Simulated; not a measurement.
# La3Se3, r2SCAN: a self-consistent calculation at fixed positions

Program: an electronic-structure code (development build), plane waves with its own PAW datasets. The cell is a slab in vacuum. It was generated, and needn't be a real material.

## Input

Lengths are in Å, energies in eV and positions fractional. Keys for the starting density, mixing and convergence are left out.

```yaml
crystal:
  lattice:
    - [6.229556, 0.0, 0.0]
    - [0.011472, -4.406408, 0.0]
    - [0.0, 0.0, 21.63020375]
  atoms:
    - { symbol: La, position: [0.255338, 0.260975, 0.39946914] }
    - { symbol: La, position: [0.760978, 0.738033, 0.50198686] }
    - { symbol: La, position: [0.234079, 0.186987, 0.59746412] }
    - { symbol: Se, position: [0.743376, 0.244827, 0.39296902] }
    - { symbol: Se, position: [0.280824, 0.720402, 0.50020253] }
    - { symbol: Se, position: [0.743258, 0.305613, 0.60703098] }
kpoints:
  mp_grid: { grid: [3, 4, 1], shift: [0.0, 0.5, 0.0] }
magnetization:
  spin_polarized: false
scf:
  occupations: { method: fermi_dirac, width: 0.0159 }
  lower_state_search: "off"
hamiltonian:
  pseudopotentials: { kind: paw }
  xc: r2scan
efield:
  axis: 3
  dipole_correction: true
basis:
  ecutwfc: 500
```

## Result

- Free energy: -35237.9552 eV per cell, -5872.9925 eV per atom (its zero depends on the PAW datasets)
- Energy extrapolated to zero smearing: -35237.9503 eV per cell
- Valence electrons: 81
- k-points at the start of the run: 6
- Spin: not polarised

Electrons near each atom are the smooth valence density's integral over a sphere (radii in Å: La 1.40, Se 1.40). The spheres may overlap, only waves up to 11 Å⁻¹ are summed, and the values aren't ionic charges.

| Atom | Electrons |
|---|---|
| La 1 | 8.14 |
| La 2 | 8.12 |
| La 3 | 8.15 |
| Se 4 | 15.02 |
| Se 5 | 15.15 |
| Se 6 | 15.03 |

Long-wave Fourier components of the smooth valence density, as its integral over the cell times exp(-iG·r), in electrons:

| h k l | d, Å | Re | Im |
|---|---|---|---|
| 0 0 1 | 21.630 | -68.9 | -0.02 |
| 0 0 2 | 10.815 | 39.0 | -0.15 |
| 0 0 3 | 7.210 | -5.84 | 0.53 |
| 1 0 0 | 6.229 | -2.92 | 7.16 |
| 1 0 1 | 5.986 | 2.50 | -3.02 |
| 1 0 -1 | 5.986 | 2.94 | -4.24 |
| 0 0 4 | 5.408 | -15.9 | -0.93 |
| 1 0 2 | 5.398 | -1.95 | -6.10 |
| 1 0 -2 | 5.398 | -2.49 | -4.19 |
| 1 0 3 | 4.714 | 1.56 | 15.6 |
| 1 0 -3 | 4.714 | 1.82 | 13.8 |
| 0 1 0 | 4.406 | -5.08 | -18.6 |
| 0 0 5 | 4.326 | 19.2 | 1.14 |
| 0 1 1 | 4.318 | 3.56 | 9.15 |

This state isn't known to be the ground state.
